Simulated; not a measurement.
# B2Ni4, PBE +U with spin-orbit coupling: a self-consistent calculation at fixed positions

Program: an electronic-structure code (development build), plane waves with its own PAW datasets. The cell matches entry 1511265 of the Crystallography Open Database, at 0.988 times its volume per atom.

## Input

Lengths are in Å, energies in eV and positions fractional. Keys for the starting density, mixing and convergence are left out.

```yaml
crystal:
  lattice:
    - [-2.485572, 2.485572, 2.115052]
    - [2.485572, -2.485572, 2.115052]
    - [2.485572, 2.485572, -2.115052]
  atoms:
    - { symbol: B, position: [0.25, 0.25, 0.0] }
    - { symbol: B, position: [0.75, 0.75, 0.0] }
    - { symbol: Ni, position: [0.6677, 0.1677, 0.8354], spin: 2, spin_axis: [-0.60588, 0.60588, 0.51557] }
    - { symbol: Ni, position: [0.1677, 0.3323, 0.5], spin: 2, spin_axis: [-0.60588, 0.60588, 0.51557] }
    - { symbol: Ni, position: [0.3323, 0.8323, 0.1646], spin: 2, spin_axis: [-0.60588, 0.60588, 0.51557] }
    - { symbol: Ni, position: [0.8323, 0.6677, 0.5], spin: 2, spin_axis: [-0.60588, 0.60588, 0.51557] }
kpoints:
  mp_grid: { grid: [6, 6, 5], shift: [0.5, 0.5, 0.5] }
magnetization:
  noncollinear: true
  spin_orbit: true
scf:
  occupations: { method: fermi_dirac, width: 0.0112 }
hamiltonian:
  pseudopotentials: { kind: paw_fr }
  xc: pbe
  hubbard:
    projectors: all-electron-ortho-atomic
    sites: [{ species: Ni, l: d, u_eff: 3.29 }]
basis:
  ecutwfc: 420
```

## Result

- Free energy: -23666.9352 eV per cell, -3944.4892 eV per atom (its zero depends on the PAW datasets)
- Energy extrapolated to zero smearing: -23666.9343 eV per cell
- Valence electrons: 78
- k-points at the start of the run: 90
- Spin: spinor wavefunctions
- Total spin moment of the cell: about (-0.1, 0.1, 0.1) μB

Electrons near each atom are the smooth valence density's integral over a sphere (radii in Å: B 1.15, Ni 1.38). The spheres may overlap, only waves up to 11 Å⁻¹ are summed, and the values aren't ionic charges. The spin moments are the program's own, under a smooth weight round each atom that overlaps its neighbours', so an atom can show some of a neighbour's spin and they needn't add up to the total.

| Atom | Electrons | Spin moment (x, y, z), μB |
|---|---|---|
| B 1 | 3.06 | -0.01, 0.01, 0.01 |
| B 2 | 3.06 | -0.01, 0.01, 0.01 |
| Ni 3 | 18.35 | -0.03, 0.03, 0.03 |
| Ni 4 | 18.35 | -0.02, 0.02, 0.02 |
| Ni 5 | 18.35 | -0.03, 0.03, 0.03 |
| Ni 6 | 18.35 | -0.02, 0.02, 0.02 |

Eigenvalues of the Hubbard occupation matrices (spin and orbital together):

- Ni 3 3d: 0.85 0.85 0.87 0.87 0.88 0.89 0.90 0.91 0.92 0.93
- Ni 4 3d: 0.85 0.86 0.87 0.87 0.88 0.89 0.91 0.91 0.92 0.92
- Ni 5 3d: 0.85 0.85 0.87 0.87 0.88 0.89 0.90 0.91 0.92 0.93
- Ni 6 3d: 0.85 0.86 0.87 0.87 0.88 0.89 0.91 0.91 0.92 0.92

Long-wave Fourier components of the smooth valence density, as its integral over the cell times exp(-iG·r), in electrons:

| h k l | d, Å | Re | Im |
|---|---|---|---|
| 0 0 1 | 3.515 | -11.0 | 0.00 |
| 1 -1 0 | 3.515 | -11.0 | 0.00 |
| 1 -1 1 | 2.486 | -23.4 | 0.00 |
| 1 -1 -1 | 2.486 | -23.4 | 0.00 |
| 1 1 -1 | 2.115 | 42.7 | 0.00 |
| 2 -1 -1 | 1.968 | -30.9 | 0.00 |
| 0 1 1 | 1.968 | 30.9 | 0.00 |
| 0 1 -2 | 1.968 | -30.9 | 0.00 |
| 1 0 1 | 1.968 | -30.9 | 0.00 |
| 1 0 -2 | 1.968 | 30.9 | 0.00 |
| 1 -2 0 | 1.968 | -30.9 | 0.00 |
| 1 -2 1 | 1.968 | 30.9 | 0.00 |
| 2 -1 0 | 1.968 | 30.9 | 0.00 |
| 0 2 -1 | 1.812 | -9.95 | 0.00 |

This state isn't known to be the ground state.
